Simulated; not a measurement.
# P2LaK2, PBE: a self-consistent calculation at fixed positions

Program: an electronic-structure code (development build), plane waves with its own PAW datasets. The cell is a known structure type with other elements put in, then strained and with its atoms displaced. It was generated, and needn't be a real material.

## Input

Lengths are in Å, energies in eV and positions fractional. Keys for the starting density, mixing and convergence are left out.

```yaml
crystal:
  lattice:
    - [0.004173, 4.738815, -0.004152]
    - [4.753664, 0.004173, -0.002624]
    - [2.382072, 2.376484, -5.717962]
  atoms:
    - { symbol: P, position: [0.326863, 0.414472, 0.227128] }
    - { symbol: P, position: [0.610503, 0.590327, 0.734096] }
    - { symbol: La, position: [0.012997, 0.027364, 0.949826] }
    - { symbol: K, position: [0.742484, 0.229155, 0.476915] }
    - { symbol: K, position: [0.180314, 0.713309, 0.550876] }
kpoints:
  mp_grid: { grid: [4, 4, 3], shift: [0.0, 0.0, 0.5] }
magnetization:
  spin_polarized: false
scf:
  occupations: { method: fermi_dirac }
  lower_state_search: "off"
hamiltonian:
  pseudopotentials: { kind: paw }
  xc: pbe
basis:
  ecutwfc: 420
```

## Result

- Free energy: -10835.2087 eV per cell, -2167.0417 eV per atom (its zero depends on the PAW datasets)
- Energy extrapolated to zero smearing: -10835.1602 eV per cell
- Valence electrons: 39
- k-points at the start of the run: 26
- Spin: not polarised

Electrons near each atom are the smooth valence density's integral over a sphere (radii in Å: P 1.39, La 1.40, K 1.40). The spheres may overlap, only waves up to 11 Å⁻¹ are summed, and the values aren't ionic charges.

| Atom | Electrons |
|---|---|
| P 1 | 4.27 |
| P 2 | 4.44 |
| La 3 | 8.10 |
| K 4 | 8.12 |
| K 5 | 8.17 |

Long-wave Fourier components of the smooth valence density, as its integral over the cell times exp(-iG·r), in electrons:

| h k l | d, Å | Re | Im |
|---|---|---|---|
| 0 0 1 | 5.715 | -6.71 | 3.70 |
| 0 1 1 | 4.391 | 0.47 | 0.30 |
| 0 1 0 | 4.387 | 0.09 | -1.15 |
| 1 0 1 | 4.380 | 1.80 | -0.10 |
| 1 0 0 | 4.375 | 4.83 | -0.73 |
| 1 1 1 | 3.359 | -1.57 | -2.05 |
| 1 -1 0 | 3.353 | -2.17 | 0.60 |
| 0 1 2 | 2.974 | 10.6 | 2.45 |
| 1 0 2 | 2.972 | 2.66 | 2.78 |
| 0 1 -1 | 2.971 | 7.90 | -1.32 |
| 1 0 -1 | 2.967 | 2.57 | -2.61 |
| 1 1 2 | 2.898 | 12.4 | 3.69 |
| 1 1 0 | 2.893 | 12.6 | 2.93 |
| 1 -1 1 | 2.893 | 14.1 | 1.67 |

This state isn't known to be the ground state.
